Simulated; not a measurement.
# Tl2Br6, r2SCAN: a self-consistent calculation at fixed positions

Program: an electronic-structure code (development build), plane waves with its own PAW datasets. The cell is a known structure type with other elements put in, then strained and with its atoms displaced. It was generated, and needn't be a real material.

## Input

Lengths are in Å, energies in eV and positions fractional. Keys for the starting density, mixing and convergence are left out.

```yaml
crystal:
  lattice:
    - [3.499703, 5.941305, 0.054215]
    - [-3.387524, 5.876539, 0.008508]
    - [0.004605, -3.906007, 6.290528]
  atoms:
    - { symbol: Tl, position: [0.161915, 0.14033, 0.477935] }
    - { symbol: Tl, position: [0.868064, 0.832042, 0.49185] }
    - { symbol: Br, position: [0.428766, 0.049911, 0.237416] }
    - { symbol: Br, position: [0.696382, 0.475674, 0.220339] }
    - { symbol: Br, position: [0.088391, 0.7584, 0.233958] }
    - { symbol: Br, position: [0.56643, 0.914014, 0.760427] }
    - { symbol: Br, position: [0.336716, 0.559098, 0.78675] }
    - { symbol: Br, position: [0.87582, 0.301535, 0.756757] }
kpoints:
  mp_grid: { grid: [3, 3, 3], shift: [0.0, 0.5, 0.0] }
magnetization:
  spin_polarized: false
scf:
  occupations: { method: fermi_dirac }
  lower_state_search: "off"
hamiltonian:
  pseudopotentials: { kind: paw }
  xc: r2scan
basis:
  ecutwfc: 500
```

## Result

- Free energy: -39677.3924 eV per cell, -4959.6740 eV per atom (its zero depends on the PAW datasets)
- Energy extrapolated to zero smearing: -39677.3841 eV per cell
- Valence electrons: 68
- k-points at the start of the run: 14
- Spin: not polarised

Electrons near each atom are the smooth valence density's integral over a sphere (radii in Å: Tl 1.40, Br 1.40). The spheres may overlap, only waves up to 11 Å⁻¹ are summed, and the values aren't ionic charges.

| Atom | Electrons |
|---|---|
| Tl 1 | 11.11 |
| Tl 2 | 11.09 |
| Br 3 | 6.03 |
| Br 4 | 5.98 |
| Br 5 | 6.09 |
| Br 6 | 5.99 |
| Br 7 | 5.93 |
| Br 8 | 5.95 |

Long-wave Fourier components of the smooth valence density, as its integral over the cell times exp(-iG·r), in electrons:

| h k l | d, Å | Re | Im |
|---|---|---|---|
| 0 0 1 | 6.311 | -17.6 | -1.97 |
| 1 0 0 | 5.746 | 6.37 | 0.11 |
| 0 1 0 | 5.624 | 9.69 | 3.50 |
| 1 1 -1 | 5.623 | 7.17 | -1.72 |
| 1 1 0 | 5.035 | -4.77 | -3.07 |
| 1 0 -1 | 5.029 | -10.5 | 3.47 |
| 0 1 -1 | 5.022 | -14.9 | 2.69 |
| 1 0 1 | 3.746 | -12.3 | -1.54 |
| 0 1 1 | 3.681 | -8.29 | -2.87 |
| 1 1 -2 | 3.675 | -5.56 | 3.16 |
| 2 1 -1 | 3.447 | 4.62 | -1.66 |
| 1 -1 0 | 3.443 | 7.14 | -3.78 |
| 1 2 -1 | 3.392 | 3.95 | 1.48 |
| 1 1 1 | 3.203 | 5.23 | 0.94 |

This state isn't known to be the ground state.
